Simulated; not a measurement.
# CsHgPtNiF6, PBE: a self-consistent calculation at fixed positions

Program: an electronic-structure code (development build), plane waves with its own PAW datasets. The cell is a stack of two films. It was generated, and needn't be a real material.

## Input

Lengths are in Å, energies in eV and positions fractional. Keys for the starting density, mixing and convergence are left out.

```yaml
crystal:
  lattice:
    - [4.815157, 0.034005, 0.040281]
    - [-0.049154, -7.161238, -0.043267]
    - [0.043981, 0.032681, 5.363978]
  atoms:
    - { symbol: Cs, position: [0.343239, 0.201642, 0.20814] }
    - { symbol: Hg, position: [0.357116, 0.688882, 0.23736] }
    - { symbol: Pt, position: [0.836648, 0.37924, 0.554371] }
    - { symbol: Ni, position: [0.840228, 0.853991, 0.552946] }
    - { symbol: F, position: [0.744873, 0.605072, 0.56556] }
    - { symbol: F, position: [0.639874, 0.921981, 0.869202] }
    - { symbol: F, position: [0.194986, 0.807303, 0.755902] }
    - { symbol: F, position: [0.978873, 0.134457, 0.566162] }
    - { symbol: F, position: [0.551491, 0.321663, 0.731494] }
    - { symbol: F, position: [0.000974, 0.401183, 0.84324] }
kpoints:
  mp_grid: { grid: [4, 3, 4], shift: [0.5, 0.0, 0.0] }
magnetization:
  spin_polarized: false
scf:
  occupations: { method: fermi_dirac }
  lower_state_search: "off"
hamiltonian:
  pseudopotentials: { kind: paw }
  xc: pbe
basis:
  ecutwfc: 420
```

## Result

- Free energy: -42686.1138 eV per cell, -4268.6114 eV per atom (its zero depends on the PAW datasets)
- Energy extrapolated to zero smearing: -42685.9450 eV per cell
- Valence electrons: 107
- k-points at the start of the run: 24
- Spin: not polarised

Electrons near each atom are the smooth valence density's integral over a sphere (radii in Å: Cs 1.40, Hg 1.40, Pt 1.40, Ni 1.38, F 0.96). The spheres may overlap, only waves up to 11 Å⁻¹ are summed, and the values aren't ionic charges.

| Atom | Electrons |
|---|---|
| Cs 1 | 6.72 |
| Hg 2 | 18.44 |
| Pt 3 | 18.92 |
| Ni 4 | 17.49 |
| F 5 | 7.01 |
| F 6 | 6.61 |
| F 7 | 6.59 |
| F 8 | 6.78 |
| F 9 | 6.89 |
| F 10 | 6.83 |

Long-wave Fourier components of the smooth valence density, as its integral over the cell times exp(-iG·r), in electrons:

| h k l | d, Å | Re | Im |
|---|---|---|---|
| 0 1 0 | 7.160 | -6.91 | 11.1 |
| 0 0 1 | 5.363 | -30.5 | 16.1 |
| 1 0 0 | 4.814 | 7.06 | 16.0 |
| 0 1 -1 | 4.317 | -7.23 | -4.42 |
| 0 1 1 | 4.268 | 12.2 | 2.24 |
| 1 -1 0 | 4.021 | -5.03 | 7.39 |
| 1 1 0 | 3.970 | 8.44 | -7.36 |
| 1 0 1 | 3.612 | -42.4 | -9.93 |
| 0 2 0 | 3.580 | -18.9 | 21.5 |
| 1 0 -1 | 3.554 | 5.61 | -42.7 |
| 1 -1 1 | 3.249 | -0.61 | 7.43 |
| 1 1 1 | 3.201 | -7.86 | -3.13 |
| 1 -1 -1 | 3.186 | -24.1 | 7.92 |
| 1 1 -1 | 3.180 | -1.97 | 12.7 |

This state isn't known to be the ground state.
